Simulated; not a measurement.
# Co2Sr2S4, PBE +U: a self-consistent calculation at fixed positions

Program: an electronic-structure code (development build), plane waves with its own PAW datasets. The cell is a known structure type with other elements put in, at an estimated volume. It was generated, and needn't be a real material.

## Input

Lengths are in Å, energies in eV and positions fractional. Keys for the starting density, mixing and convergence are left out.

```yaml
crystal:
  lattice:
    - [0.0, 6.17884031, 0.0]
    - [-3.56735756, 4.11922354, 7.05450401]
    - [0.0, 4.11922354, 7.05450401]
  atoms:
    - { symbol: Co, position: [0.0, 0.0, 0.0], spin: 3.0 }
    - { symbol: Co, position: [0.5, 0.5, 0.5], spin: 3.0 }
    - { symbol: Sr, position: [0.0, 0.0, 0.5] }
    - { symbol: Sr, position: [0.5, 0.5, 0.0] }
    - { symbol: S, position: [0.452, 0.0, 0.822] }
    - { symbol: S, position: [0.952, 0.5, 0.322] }
    - { symbol: S, position: [0.048, 0.5, 0.678] }
    - { symbol: S, position: [0.548, 0.0, 0.178] }
kpoints:
  mp_grid: { grid: [4, 5, 6], shift: [0.5, 0.5, 0.0] }
magnetization:
  spin_polarized: true
scf:
  occupations: { method: fermi_dirac }
  lower_state_search: full
hamiltonian:
  pseudopotentials: { kind: paw }
  xc: pbe
  hubbard:
    projectors: all-electron-ortho-atomic
    sites:
      - { species: Co, l: d, u_eff: 3.46 }
      - { species: S, l: p, u_eff: 0.0 }
    v: [{ species: [Co, S], l: [d, p], v: 0.41, r_cut: 2.895 }]
basis:
  ecutwfc: 420
```

## Result

- Free energy: -20952.4007 eV per cell, -2619.0501 eV per atom (its zero depends on the PAW datasets)
- Energy extrapolated to zero smearing: -20952.3898 eV per cell
- Valence electrons: 78
- k-points at the start of the run: 60 (the crystal's symmetry wasn't imposed)
- Spin: collinear
- Total spin moment of the cell: about 0.0 μB

Electrons near each atom are the smooth valence density's integral over a sphere (radii in Å: Co 1.39, Sr 1.40, S 1.32). The spheres may overlap, only waves up to 11 Å⁻¹ are summed, and the values aren't ionic charges. The spin moments are the program's own, from other spheres that don't overlap.

| Atom | Electrons | Spin moment, μB |
|---|---|---|
| Co 1 | 16.47 | -2.41 |
| Co 2 | 16.47 | 2.41 |
| Sr 3 | 8.08 | -0.04 |
| Sr 4 | 8.08 | 0.04 |
| S 5 | 5.45 | 0.04 |
| S 6 | 5.45 | -0.04 |
| S 7 | 5.45 | -0.04 |
| S 8 | 5.45 | 0.04 |

Long-wave Fourier components of the smooth valence density, as its integral over the cell times exp(-iG·r), in electrons:

| h k l | d, Å | Re | Im |
|---|---|---|---|
| 0 1 1 | 7.054 | 24.4 | 0.00 |
| 0 2 2 | 3.527 | 28.9 | 0.00 |
| 1 0 1 | 3.057 | 14.1 | 0.00 |
| 1 2 1 | 3.057 | 14.1 | 0.00 |
| 2 1 1 | 3.057 | 14.2 | 0.00 |
| 1 1 0 | 2.966 | 23.9 | 0.00 |
| 1 -1 0 | 2.966 | 23.9 | 0.00 |
| 2 2 2 | 2.966 | 24.0 | 0.00 |
| 1 1 2 | 2.668 | 38.5 | 0.00 |
| 1 3 2 | 2.668 | 38.5 | 0.00 |
| 2 0 0 | 2.668 | 38.5 | 0.00 |
| 1 0 -1 | 2.495 | 10.5 | 0.00 |
| 1 -2 -1 | 2.495 | 10.5 | 0.00 |
| 2 3 3 | 2.495 | 10.7 | 0.00 |

This state isn't known to be the ground state.
